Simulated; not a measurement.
# Lu2Ag4, revPBE: a self-consistent calculation at fixed positions

Program: an electronic-structure code (development build), plane waves with its own PAW datasets. The cell is a known structure type with other elements put in, at an estimated volume. It was generated, and needn't be a real material.

## Input

Lengths are in Å, energies in eV and positions fractional. Keys for the starting density, mixing and convergence are left out.

```yaml
crystal:
  lattice:
    - [0.0, 4.012879, 4.012879]
    - [4.012879, 0.0, 4.012879]
    - [4.012879, 4.012879, 0.0]
  atoms:
    - { symbol: Lu, position: [0.0, 0.0, 0.0] }
    - { symbol: Lu, position: [0.25, 0.25, 0.25] }
    - { symbol: Ag, position: [0.625, 0.625, 0.625] }
    - { symbol: Ag, position: [0.125, 0.625, 0.625] }
    - { symbol: Ag, position: [0.625, 0.625, 0.125] }
    - { symbol: Ag, position: [0.625, 0.125, 0.625] }
kpoints:
  mp_grid: { grid: [4, 4, 4], shift: [0.0, 0.0, 0.0] }
magnetization:
  spin_polarized: false
scf:
  occupations: { method: fermi_dirac, width: 0.0391 }
  lower_state_search: "off"
hamiltonian:
  pseudopotentials: { kind: paw }
  xc: revpbe
basis:
  ecutwfc: 420
```

## Result

- Free energy: -59868.2654 eV per cell, -9978.0442 eV per atom (its zero depends on the PAW datasets)
- Energy extrapolated to zero smearing: -59868.2523 eV per cell
- Valence electrons: 126
- k-points at the start of the run: 8
- Spin: not polarised

Electrons near each atom are the smooth valence density's integral over a sphere (radii in Å: Lu 1.40, Ag 1.40). The spheres may overlap, only waves up to 11 Å⁻¹ are summed, and the values aren't ionic charges.

| Atom | Electrons |
|---|---|
| Lu 1 | 22.68 |
| Lu 2 | 22.68 |
| Ag 3 | 18.12 |
| Ag 4 | 18.12 |
| Ag 5 | 18.12 |
| Ag 6 | 18.12 |

Long-wave Fourier components of the smooth valence density, as its integral over the cell times exp(-iG·r), in electrons:

| h k l | d, Å | Re | Im |
|---|---|---|---|
| 0 0 1 | 4.634 | -1.69 | 1.69 |
| 0 1 0 | 4.634 | -1.69 | 1.69 |
| 1 0 0 | 4.634 | -1.69 | 1.69 |
| 1 1 1 | 4.634 | -1.69 | -1.69 |
| 0 1 -1 | 2.837 | 33.0 | 0.00 |
| 1 0 -1 | 2.837 | 33.0 | 0.00 |
| 1 1 2 | 2.837 | 33.0 | 0.00 |
| 1 2 1 | 2.837 | 33.0 | 0.00 |
| 1 -1 0 | 2.837 | 33.0 | 0.00 |
| 2 1 1 | 2.837 | 33.0 | 0.00 |
| 0 1 2 | 2.420 | 29.7 | 29.7 |
| 0 2 1 | 2.420 | 29.7 | 29.7 |
| 1 0 2 | 2.420 | 29.7 | 29.7 |
| 1 1 -1 | 2.420 | 29.7 | -29.7 |

This state isn't known to be the ground state.
